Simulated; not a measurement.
# Mg4Li4N4, r2SCAN: a self-consistent calculation at fixed positions

Program: an electronic-structure code (development build), plane waves with its own PAW datasets. The cell matches entry 1526992 of the Crystallography Open Database, at 1.029 times its volume per atom.

## Input

Lengths are in Å, energies in eV and positions fractional. Keys for the starting density, mixing and convergence are left out.

```yaml
crystal:
  lattice:
    - [7.226528, 0.0, 0.0]
    - [0.0, 3.540187, 0.0]
    - [0.0, 0.0, 5.06182]
  atoms:
    - { symbol: Mg, position: [0.1442, 0.25, 0.0203] }
    - { symbol: Mg, position: [0.3558, 0.75, 0.5203] }
    - { symbol: Mg, position: [0.6442, 0.25, 0.4797] }
    - { symbol: Mg, position: [0.8558, 0.75, 0.9797] }
    - { symbol: Li, position: [0.0948, 0.25, 0.5281] }
    - { symbol: Li, position: [0.4052, 0.75, 0.0281] }
    - { symbol: Li, position: [0.5948, 0.25, 0.9719] }
    - { symbol: Li, position: [0.9052, 0.75, 0.4719] }
    - { symbol: "N", position: [0.3792, 0.25, 0.269] }
    - { symbol: "N", position: [0.1208, 0.75, 0.769] }
    - { symbol: "N", position: [0.8792, 0.25, 0.231] }
    - { symbol: "N", position: [0.6208, 0.75, 0.731] }
kpoints:
  mp_grid: { grid: [3, 5, 4], shift: [0.5, 0.5, 0.5] }
magnetization:
  spin_polarized: false
scf:
  occupations: { method: fermi_dirac }
  lower_state_search: "off"
hamiltonian:
  pseudopotentials: { kind: paw }
  xc: r2scan
basis:
  ecutwfc: 500
```

## Result

- Free energy: -10074.6519 eV per cell, -839.5543 eV per atom (its zero depends on the PAW datasets)
- Energy extrapolated to zero smearing: -10074.6519 eV per cell
- Valence electrons: 72
- k-points at the start of the run: 12
- Spin: not polarised

Electrons near each atom are the smooth valence density's integral over a sphere (radii in Å: Mg 1.40, Li 1.40, N 1.02). The spheres may overlap, only waves up to 11 Å⁻¹ are summed, and the values aren't ionic charges.

| Atom | Electrons |
|---|---|
| Mg 1 | 9.46 |
| Mg 2 | 9.46 |
| Mg 3 | 9.46 |
| Mg 4 | 9.46 |
| Li 5 | 3.28 |
| Li 6 | 3.28 |
| Li 7 | 3.28 |
| Li 8 | 3.28 |
| N 9 | 4.86 |
| N 10 | 4.86 |
| N 11 | 4.86 |
| N 12 | 4.86 |

Long-wave Fourier components of the smooth valence density, as its integral over the cell times exp(-iG·r), in electrons:

| h k l | d, Å | Re | Im |
|---|---|---|---|
| 1 0 1 | 4.146 | 14.0 | 0.00 |
| 1 0 -1 | 4.146 | 14.0 | 0.00 |
| 2 0 0 | 3.613 | -3.36 | 0.00 |
| 2 0 1 | 2.941 | 11.9 | 0.00 |
| 2 0 -1 | 2.941 | -11.9 | 0.00 |
| 0 1 1 | 2.901 | -16.2 | 0.00 |
| 0 1 -1 | 2.901 | 16.2 | 0.00 |
| 1 1 1 | 2.692 | -16.2 | 0.00 |
| 1 1 -1 | 2.692 | -16.2 | 0.00 |
| 1 -1 1 | 2.692 | 16.2 | 0.00 |
| 1 -1 -1 | 2.692 | 16.2 | 0.00 |
| 0 0 2 | 2.531 | 20.4 | 0.00 |
| 2 1 0 | 2.529 | -20.1 | 0.00 |
| 2 -1 0 | 2.529 | 20.1 | 0.00 |

This state isn't known to be the ground state.
